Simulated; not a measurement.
# Ti2S2, PBE +U: a self-consistent calculation at fixed positions

Program: an electronic-structure code (development build), plane waves with its own PAW datasets. The cell is a known structure type with other elements put in, at an estimated volume. It was generated, and needn't be a real material.

## Input

Lengths are in Å, energies in eV and positions fractional. Keys for the starting density, mixing and convergence are left out.

```yaml
crystal:
  lattice:
    - [2.82364739, 2.82364739, 0.0]
    - [-2.82364739, 2.82364739, 0.0]
    - [0.0, 0.0, 5.64729478]
  atoms:
    - { symbol: Ti, position: [0.0, 0.0, 0.0], spin: 2.0 }
    - { symbol: Ti, position: [0.5, 0.5, 0.5], spin: 2.0 }
    - { symbol: S, position: [0.5, 0.0, 0.25] }
    - { symbol: S, position: [0.0, 0.5, 0.75] }
kpoints:
  mp_grid: { grid: [5, 5, 3], shift: [0.0, 0.0, 0.0] }
magnetization:
  spin_polarized: true
scf:
  occupations: { method: gaussian, width: 0.0891 }
hamiltonian:
  pseudopotentials: { kind: paw }
  xc: pbe
  hubbard:
    projectors: all-electron-ortho-atomic
    sites: [{ species: Ti, l: d, u_eff: 3.27 }]
basis:
  ecutwfc: 420
```

## Result

- Free energy: -6803.1102 eV per cell, -1700.7776 eV per atom (its zero depends on the PAW datasets)
- Energy extrapolated to zero smearing: -6803.1102 eV per cell
- Valence electrons: 36
- k-points at the start of the run: 12
- Spin: collinear
- Total spin moment of the cell: about 4.0 μB

Electrons near each atom are the smooth valence density's integral over a sphere (radii in Å: Ti 1.40, S 1.32). The spheres may overlap, only waves up to 11 Å⁻¹ are summed, and the values aren't ionic charges. The spin moments are the program's own, from other spheres that don't overlap.

| Atom | Electrons | Spin moment, μB |
|---|---|---|
| Ti 1 | 10.91 | 1.50 |
| Ti 2 | 10.91 | 1.50 |
| S 3 | 5.58 | -0.02 |
| S 4 | 5.58 | -0.02 |

Long-wave Fourier components of the smooth valence density, as its integral over the cell times exp(-iG·r), in electrons:

| h k l | d, Å | Re | Im |
|---|---|---|---|
| 0 1 1 | 3.260 | 15.5 | -6.33 |
| 0 1 -1 | 3.260 | 15.5 | 6.33 |
| 1 0 1 | 3.260 | 15.5 | 6.33 |
| 1 0 -1 | 3.260 | 15.5 | -6.33 |
| 0 0 2 | 2.824 | 9.37 | 0.00 |
| 1 1 0 | 2.824 | 9.36 | 0.00 |
| 1 -1 0 | 2.824 | 9.36 | 0.00 |
| 0 2 0 | 1.997 | 11.4 | 0.00 |
| 1 1 2 | 1.997 | 11.4 | 0.00 |
| 1 1 -2 | 1.997 | 11.4 | 0.00 |
| 1 -1 2 | 1.997 | 11.4 | 0.00 |
| 1 -1 -2 | 1.997 | 11.4 | 0.00 |
| 2 0 0 | 1.997 | 11.4 | 0.00 |
| 0 1 3 | 1.703 | 7.79 | 0.39 |

This state isn't known to be the ground state.
